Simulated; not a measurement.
# Os7, PBE: a self-consistent calculation at fixed positions

Program: an electronic-structure code (development build), plane waves with its own PAW datasets. The system is an isolated atom, molecule or cluster in a periodic box.

## Input

Lengths are in Å, energies in eV and positions fractional. Keys for the starting density, mixing and convergence are left out.

```yaml
crystal:
  lattice:
    - [14.671633, 0.0, 0.0]
    - [0.0, 16.146012, 0.0]
    - [0.0, 0.0, 15.604884]
  atoms:
    - { symbol: Os, position: [0.512640078, 0.594830539, 0.629421089] }
    - { symbol: Os, position: [0.482029161, 0.404297287, 0.370578911] }
    - { symbol: Os, position: [0.605848857, 0.372098593, 0.489496881] }
    - { symbol: Os, position: [0.499079296, 0.498116898, 0.501008403] }
    - { symbol: Os, position: [0.426920225, 0.3581591, 0.516350621] }
    - { symbol: Os, position: [0.564226352, 0.6418409, 0.484141321] }
    - { symbol: Os, position: [0.394151143, 0.632306464, 0.517423827] }
kpoints:
  mp_grid: { grid: [1, 1, 1], shift: [0.0, 0.0, 0.0] }
magnetization:
  spin_polarized: false
scf:
  occupations: { method: fermi_dirac }
  lower_state_search: "off"
hamiltonian:
  pseudopotentials: { kind: paw }
  xc: pbe
basis:
  ecutwfc: 420
```

## Result

- Free energy: -79658.6511 eV per cell, -11379.8073 eV per atom (its zero depends on the PAW datasets)
- Energy extrapolated to zero smearing: -79658.0480 eV per cell
- Valence electrons: 112
- k-points at the start of the run: 1
- Spin: not polarised

Electrons near each atom are the smooth valence density's integral over a sphere (radii in Å: Os 1.40). The spheres may overlap, only waves up to 11 Å⁻¹ are summed, and the values aren't ionic charges.

| Atom | Electrons |
|---|---|
| Os 1 | 14.62 |
| Os 2 | 14.56 |
| Os 3 | 14.50 |
| Os 4 | 14.86 |
| Os 5 | 14.58 |
| Os 6 | 14.63 |
| Os 7 | 14.56 |

Long-wave Fourier components of the smooth valence density, as its integral over the cell times exp(-iG·r), in electrons:

| h k l | d, Å | Re | Im |
|---|---|---|---|
| 0 1 0 | 16.146 | -82.5 | 0.03 |
| 0 0 1 | 15.605 | -99.3 | 0.82 |
| 1 0 0 | 14.672 | -99.5 | -1.40 |
| 0 1 1 | 11.221 | 60.5 | -0.60 |
| 0 1 -1 | 11.221 | 84.8 | 0.57 |
| 1 1 0 | 10.858 | 76.3 | 0.52 |
| 1 -1 0 | 10.858 | 71.9 | 1.08 |
| 1 0 1 | 10.689 | 88.4 | 0.50 |
| 1 0 -1 | 10.689 | 86.8 | 1.82 |
| 1 1 1 | 8.913 | -56.0 | 0.55 |
| 1 1 -1 | 8.913 | -78.6 | -1.30 |
| 1 -1 1 | 8.913 | -73.9 | -0.83 |
| 1 -1 -1 | 8.913 | -50.4 | -0.93 |
| 0 2 0 | 8.073 | 17.5 | 0.47 |

This state isn't known to be the ground state.
